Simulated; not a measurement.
# O10Li10Bi2, PBEsol: a self-consistent calculation at fixed positions

Program: an electronic-structure code (development build), plane waves with its own PAW datasets. The cell is strained, with displaced atoms. It was generated, and needn't be a real material.

## Input

Lengths are in Å, energies in eV and positions fractional. Keys for the starting density, mixing and convergence are left out.

```yaml
crystal:
  lattice:
    - [2.812898, 2.23703, 5.866073]
    - [4.796497, -2.223275, -0.072045]
    - [1.803586, 4.000382, -5.661187]
  atoms:
    - { symbol: O, position: [0.279835, 0.726162, 0.222616] }
    - { symbol: O, position: [0.805546, 0.202377, 0.721307] }
    - { symbol: O, position: [0.269181, 0.413551, 0.568342] }
    - { symbol: O, position: [0.754358, 0.903794, 0.058097] }
    - { symbol: Li, position: [0.461438, 0.114354, 0.809295] }
    - { symbol: Li, position: [0.980672, 0.583059, 0.312503] }
    - { symbol: Bi, position: [0.997599, 0.004851, 0.013418] }
    - { symbol: Bi, position: [0.502965, 0.494393, 0.498659] }
    - { symbol: Li, position: [0.031069, 0.397911, 0.686487] }
    - { symbol: Li, position: [0.527395, 0.893367, 0.186799] }
    - { symbol: O, position: [0.244335, 0.059139, 0.910378] }
    - { symbol: O, position: [0.740184, 0.577865, 0.405303] }
    - { symbol: Li, position: [0.266275, 0.694749, 0.734194] }
    - { symbol: Li, position: [0.773144, 0.211582, 0.228557] }
    - { symbol: Li, position: [0.262252, 0.076773, 0.406427] }
    - { symbol: Li, position: [0.762314, 0.573831, 0.915435] }
    - { symbol: O, position: [0.018257, 0.678269, 0.832791] }
    - { symbol: O, position: [0.501599, 0.189906, 0.326101] }
    - { symbol: O, position: [0.483836, 0.79148, 0.651789] }
    - { symbol: O, position: [0.002842, 0.296406, 0.155121] }
    - { symbol: Li, position: [0.209457, 0.36378, 0.066364] }
    - { symbol: Li, position: [0.716723, 0.874029, 0.576517] }
kpoints:
  mp_grid: { grid: [3, 4, 3], shift: [0.0, 0.5, 0.5] }
magnetization:
  spin_polarized: false
scf:
  occupations: { method: fermi_dirac, width: 0.038 }
  lower_state_search: "off"
hamiltonian:
  pseudopotentials: { kind: paw }
  xc: pbesol
basis:
  ecutwfc: 420
```

## Result

- Free energy: -32130.3415 eV per cell, -1460.4701 eV per atom (its zero depends on the PAW datasets)
- Energy extrapolated to zero smearing: -32130.3415 eV per cell
- Valence electrons: 120
- k-points at the start of the run: 18
- Spin: not polarised

Electrons near each atom are the smooth valence density's integral over a sphere (radii in Å: O 0.95, Li 1.40, Bi 1.40). The spheres may overlap, only waves up to 11 Å⁻¹ are summed, and the values aren't ionic charges.

| Atom | Electrons |
|---|---|
| O 1 | 5.67 |
| O 2 | 5.63 |
| O 3 | 5.72 |
| O 4 | 5.69 |
| Li 5 | 3.20 |
| Li 6 | 3.31 |
| Bi 7 | 13.58 |
| Bi 8 | 13.49 |
| Li 9 | 3.52 |
| Li 10 | 3.46 |
| O 11 | 5.62 |
| O 12 | 5.64 |
| Li 13 | 3.40 |
| Li 14 | 3.13 |
| Li 15 | 3.21 |
| Li 16 | 3.11 |
| O 17 | 5.64 |
| O 18 | 5.68 |
| O 19 | 5.75 |
| O 20 | 5.85 |
| Li 21 | 3.72 |
| Li 22 | 3.42 |

Long-wave Fourier components of the smooth valence density, as the integral over the cell of the density times exp(-iG·r), in electrons:

| h k l | d, Å | Re | Im |
|---|---|---|---|
| 0 0 1 | 6.564 | 0.46 | -1.02 |
| 1 0 0 | 6.146 | 0.47 | -1.50 |
| 1 0 -1 | 5.789 | 31.8 | -2.81 |
| 0 1 0 | 5.128 | -0.08 | -0.26 |
| 1 1 0 | 4.515 | 6.36 | -2.33 |
| 0 1 1 | 4.256 | 25.8 | 0.82 |
| 1 1 -1 | 4.137 | 0.16 | -0.92 |
| 0 1 -1 | 3.856 | 32.2 | 0.61 |
| 1 0 1 | 3.792 | 31.1 | 1.13 |
| 1 -1 -1 | 3.597 | 0.93 | 1.19 |
| 1 0 -2 | 3.544 | -0.86 | 2.86 |
| 1 -1 0 | 3.537 | 6.79 | 5.79 |
| 1 1 1 | 3.408 | -1.82 | -0.25 |
| 2 0 -1 | 3.344 | 1.54 | -0.62 |

This state isn't known to be the ground state.
